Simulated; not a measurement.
# Ge2Co2Cr2GaCe3, PBE: a self-consistent calculation at fixed positions

Program: an electronic-structure code (development build), plane waves with its own PAW datasets. The cell is a stack of two films. It was generated, and needn't be a real material.

## Input

Lengths are in Å, energies in eV and positions fractional. Keys for the starting density, mixing and convergence are left out.

```yaml
crystal:
  lattice:
    - [5.116022, 0.080422, -0.046816]
    - [-0.072168, -4.579092, -0.010211]
    - [-0.08575, 0.020842, 9.255061]
  atoms:
    - { symbol: Ge, position: [0.269988, 0.010635, 0.263492] }
    - { symbol: Ge, position: [0.771063, 0.955268, 0.053568] }
    - { symbol: Co, position: [0.69073, 0.939734, 0.277964] }
    - { symbol: Co, position: [0.187581, 0.975646, 0.039634] }
    - { symbol: Cr, position: [0.449393, 0.496488, 0.185511] }
    - { symbol: Cr, position: [0.977691, 0.473388, 0.133652] }
    - { symbol: Ga, position: [0.007325, 0.167238, 0.804428] }
    - { symbol: Ce, position: [0.055557, 0.645365, 0.52912] }
    - { symbol: Ce, position: [0.52436, 0.629138, 0.802478] }
    - { symbol: Ce, position: [0.533815, 0.18876, 0.542465] }
kpoints:
  mp_grid: { grid: [4, 4, 2], shift: [0.0, 0.5, 0.5] }
magnetization:
  spin_polarized: false
scf:
  occupations: { method: fermi_dirac }
  lower_state_search: "off"
hamiltonian:
  pseudopotentials: { kind: paw }
  xc: pbe
basis:
  ecutwfc: 420
```

## Result

- Free energy: -49104.1038 eV per cell, -4910.4104 eV per atom (its zero depends on the PAW datasets)
- Energy extrapolated to zero smearing: -49103.6467 eV per cell
- Valence electrons: 139
- k-points at the start of the run: 16
- Spin: not polarised

Electrons near each atom are the smooth valence density's integral over a sphere (radii in Å: Ge 1.40, Co 1.39, Cr 1.40, Ga 1.40, Ce 1.40). The spheres may overlap, only waves up to 11 Å⁻¹ are summed, and the values aren't ionic charges.

| Atom | Electrons |
|---|---|
| Ge 1 | 13.49 |
| Ge 2 | 13.48 |
| Co 3 | 16.95 |
| Co 4 | 17.04 |
| Cr 5 | 13.26 |
| Cr 6 | 13.20 |
| Ga 7 | 11.90 |
| Ce 8 | 9.37 |
| Ce 9 | 9.36 |
| Ce 10 | 9.47 |

Long-wave Fourier components of the smooth valence density, as its integral over the cell times exp(-iG·r), in electrons:

| h k l | d, Å | Re | Im |
|---|---|---|---|
| 0 0 1 | 9.254 | 25.5 | -33.5 |
| 1 0 0 | 5.114 | 3.50 | -2.35 |
| 0 0 2 | 4.627 | -13.3 | -22.4 |
| 0 1 0 | 4.577 | 26.6 | 3.06 |
| 1 0 -1 | 4.511 | 13.0 | -11.9 |
| 1 0 1 | 4.441 | 12.5 | 6.00 |
| 0 1 -1 | 4.111 | 1.82 | 15.0 |
| 0 1 1 | 4.095 | 19.9 | -10.5 |
| 1 -1 0 | 3.465 | 8.25 | 6.81 |
| 1 0 -2 | 3.463 | 17.5 | 1.03 |
| 1 0 2 | 3.400 | 10.6 | -8.08 |
| 1 1 0 | 3.358 | -0.90 | -3.79 |
| 0 1 -2 | 3.262 | 2.08 | -7.89 |
| 1 -1 -1 | 3.255 | 17.4 | 2.64 |

This state isn't known to be the ground state.
